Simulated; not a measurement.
# K4H4O4, PBEsol: a self-consistent calculation at fixed positions

Program: an electronic-structure code (development build), plane waves with its own PAW datasets. The cell is strained, with displaced atoms. It was generated, and needn't be a real material.

## Input

Lengths are in Å, energies in eV and positions fractional. Keys for the starting density, mixing and convergence are left out.

```yaml
crystal:
  lattice:
    - [5.819365, 0.021364, -0.004017]
    - [0.014267, 3.868606, 0.000443]
    - [-2.653482, -0.00891, 7.130787]
  atoms:
    - { symbol: K, position: [0.766473, 0.258192, 0.053762] }
    - { symbol: K, position: [0.72861, 0.758419, 0.438264] }
    - { symbol: K, position: [0.247968, 0.748189, 0.940421] }
    - { symbol: K, position: [0.272378, 0.21832, 0.563042] }
    - { symbol: H, position: [0.297351, 0.149915, 0.242136] }
    - { symbol: H, position: [0.201999, 0.631752, 0.26323] }
    - { symbol: H, position: [0.69088, 0.846088, 0.767623] }
    - { symbol: H, position: [0.805855, 0.37353, 0.744741] }
    - { symbol: O, position: [0.442451, 0.252063, 0.212951] }
    - { symbol: O, position: [0.055679, 0.758633, 0.290905] }
    - { symbol: O, position: [0.558651, 0.733495, 0.78582] }
    - { symbol: O, position: [0.941502, 0.237881, 0.712783] }
kpoints:
  mp_grid: { grid: [4, 5, 3], shift: [0.0, 0.0, 0.5] }
magnetization:
  spin_polarized: false
scf:
  occupations: { method: fermi_dirac }
  lower_state_search: "off"
hamiltonian:
  pseudopotentials: { kind: paw }
  xc: pbesol
basis:
  ecutwfc: 420
```

## Result

- Free energy: -8375.7950 eV per cell, -697.9829 eV per atom (its zero depends on the PAW datasets)
- Energy extrapolated to zero smearing: -8375.7950 eV per cell
- Valence electrons: 64
- k-points at the start of the run: 31
- Spin: not polarised

Electrons near each atom are the smooth valence density's integral over a sphere (radii in Å: K 1.40, H 0.66, O 0.95). The spheres may overlap, only waves up to 11 Å⁻¹ are summed, and the values aren't ionic charges.

| Atom | Electrons |
|---|---|
| K 1 | 7.90 |
| K 2 | 7.90 |
| K 3 | 7.91 |
| K 4 | 7.90 |
| H 5 | 0.93 |
| H 6 | 0.86 |
| H 7 | 1.15 |
| H 8 | 0.90 |
| O 9 | 5.73 |
| O 10 | 5.70 |
| O 11 | 5.83 |
| O 12 | 5.71 |

Long-wave Fourier components of the smooth valence density, as its integral over the cell times exp(-iG·r), in electrons:

| h k l | d, Å | Re | Im |
|---|---|---|---|
| 0 0 1 | 7.129 | 0.04 | 0.37 |
| 1 0 0 | 5.452 | -1.13 | 0.07 |
| 1 0 -1 | 5.320 | -2.16 | 0.35 |
| 0 1 0 | 3.869 | 1.07 | 0.14 |
| 1 0 1 | 3.745 | -3.17 | -0.13 |
| 1 0 -2 | 3.618 | 0.07 | 0.23 |
| 0 0 2 | 3.564 | -3.28 | 0.53 |
| 0 1 1 | 3.401 | -1.58 | -0.29 |
| 0 1 -1 | 3.400 | -1.97 | -0.34 |
| 1 1 0 | 3.166 | 0.40 | -1.59 |
| 1 -1 0 | 3.145 | 0.35 | -0.64 |
| 1 1 -1 | 3.139 | 0.40 | -0.75 |
| 1 -1 -1 | 3.119 | -1.08 | 0.83 |
| 2 0 -1 | 2.908 | -0.01 | 1.09 |

This state isn't known to be the ground state.
